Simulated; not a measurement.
# Li7Ir7B6Ta5, PBE: a self-consistent calculation at fixed positions

Program: an electronic-structure code (development build), plane waves with its own PAW datasets. The cell is a stack of two films. It was generated, and needn't be a real material.

## Input

Lengths are in Å, energies in eV and positions fractional. Keys for the starting density, mixing and convergence are left out.

```yaml
crystal:
  lattice:
    - [2.96177, 0.001793, -0.009676]
    - [-0.002199, -3.88422, 0.080875]
    - [-0.084442, -0.575511, 26.742875]
  atoms:
    - { symbol: Li, position: [0.144371, 0.268985, 0.044539] }
    - { symbol: Li, position: [0.17661, 0.694568, 0.132878] }
    - { symbol: Li, position: [0.146909, 0.229383, 0.208059] }
    - { symbol: Li, position: [0.25407, 0.788962, 0.298024] }
    - { symbol: Li, position: [0.250999, 0.249865, 0.38595] }
    - { symbol: Li, position: [0.221335, 0.733272, 0.48526] }
    - { symbol: Li, position: [0.253821, 0.23421, 0.556479] }
    - { symbol: Ir, position: [0.733962, 0.699724, 0.046857] }
    - { symbol: Ir, position: [0.779293, 0.197039, 0.139024] }
    - { symbol: Ir, position: [0.702536, 0.786707, 0.215691] }
    - { symbol: Ir, position: [0.672461, 0.203698, 0.309815] }
    - { symbol: Ir, position: [0.680999, 0.688005, 0.397869] }
    - { symbol: Ir, position: [0.69129, 0.247265, 0.469582] }
    - { symbol: Ir, position: [0.828325, 0.776589, 0.561053] }
    - { symbol: B, position: [0.499562, 0.019034, 0.72998] }
    - { symbol: B, position: [0.045068, 0.041798, 0.979862] }
    - { symbol: Ta, position: [0.432344, 0.469694, 0.65832] }
    - { symbol: B, position: [0.531634, 0.513916, 0.867301] }
    - { symbol: B, position: [0.968629, 0.476188, 0.830291] }
    - { symbol: Ta, position: [0.497073, 0.531414, 0.951852] }
    - { symbol: Ta, position: [0.941397, 0.490786, 0.749438] }
    - { symbol: Ta, position: [0.527276, 0.050991, 0.80796] }
    - { symbol: Ta, position: [0.033149, 0.937787, 0.893144] }
    - { symbol: B, position: [0.029446, 0.940686, 0.631454] }
    - { symbol: B, position: [0.040392, 0.021558, 0.688714] }
kpoints:
  mp_grid: { grid: [6, 5, 1], shift: [0.5, 0.5, 0.5] }
magnetization:
  spin_polarized: false
scf:
  occupations: { method: fermi_dirac }
  lower_state_search: "off"
hamiltonian:
  pseudopotentials: { kind: paw }
  xc: pbe
basis:
  ecutwfc: 420
```

## Result

- Free energy: -135570.1384 eV per cell, -5422.8055 eV per atom (its zero depends on the PAW datasets)
- Energy extrapolated to zero smearing: -135569.8393 eV per cell
- Valence electrons: 223
- k-points at the start of the run: 15
- Spin: not polarised

Electrons near each atom are the smooth valence density's integral over a sphere (radii in Å: Li 1.40, Ir 1.40, B 1.15, Ta 1.40). The spheres may overlap, only waves up to 11 Å⁻¹ are summed, and the values aren't ionic charges.

| Atom | Electrons |
|---|---|
| Li 1 | 4.18 |
| Li 2 | 3.80 |
| Li 3 | 4.28 |
| Li 4 | 3.97 |
| Li 5 | 4.03 |
| Li 6 | 3.78 |
| Li 7 | 3.80 |
| Ir 8 | 15.89 |
| Ir 9 | 15.92 |
| Ir 10 | 15.86 |
| Ir 11 | 15.78 |
| Ir 12 | 15.83 |
| Ir 13 | 15.86 |
| Ir 14 | 15.99 |
| B 15 | 3.30 |
| B 16 | 2.70 |
| Ta 17 | 11.36 |
| B 18 | 3.35 |
| B 19 | 3.43 |
| Ta 20 | 11.48 |
| Ta 21 | 11.70 |
| Ta 22 | 11.88 |
| Ta 23 | 11.70 |
| B 24 | 3.22 |
| B 25 | 3.46 |

Long-wave Fourier components of the smooth valence density, as its integral over the cell times exp(-iG·r), in electrons:

| h k l | d, Å | Re | Im |
|---|---|---|---|
| 0 0 1 | 26.725 | -1.81 | -6.37 |
| 0 0 2 | 13.362 | 0.47 | 3.29 |
| 0 0 3 | 8.908 | -9.18 | -5.31 |
| 0 0 4 | 6.681 | -0.30 | 3.45 |
| 0 0 5 | 5.345 | 3.41 | 3.38 |
| 0 0 6 | 4.454 | -2.43 | -2.72 |
| 0 1 0 | 3.882 | -1.67 | 8.64 |
| 0 1 1 | 3.865 | -0.39 | -2.78 |
| 0 1 -1 | 3.818 | 4.52 | 12.9 |
| 0 0 7 | 3.818 | -0.19 | -9.35 |
| 0 1 2 | 3.771 | -3.20 | 17.0 |
| 0 1 -2 | 3.686 | -14.6 | 9.47 |
| 0 1 3 | 3.615 | -33.7 | 20.6 |
| 0 1 -3 | 3.505 | -6.37 | -6.95 |

This state isn't known to be the ground state.
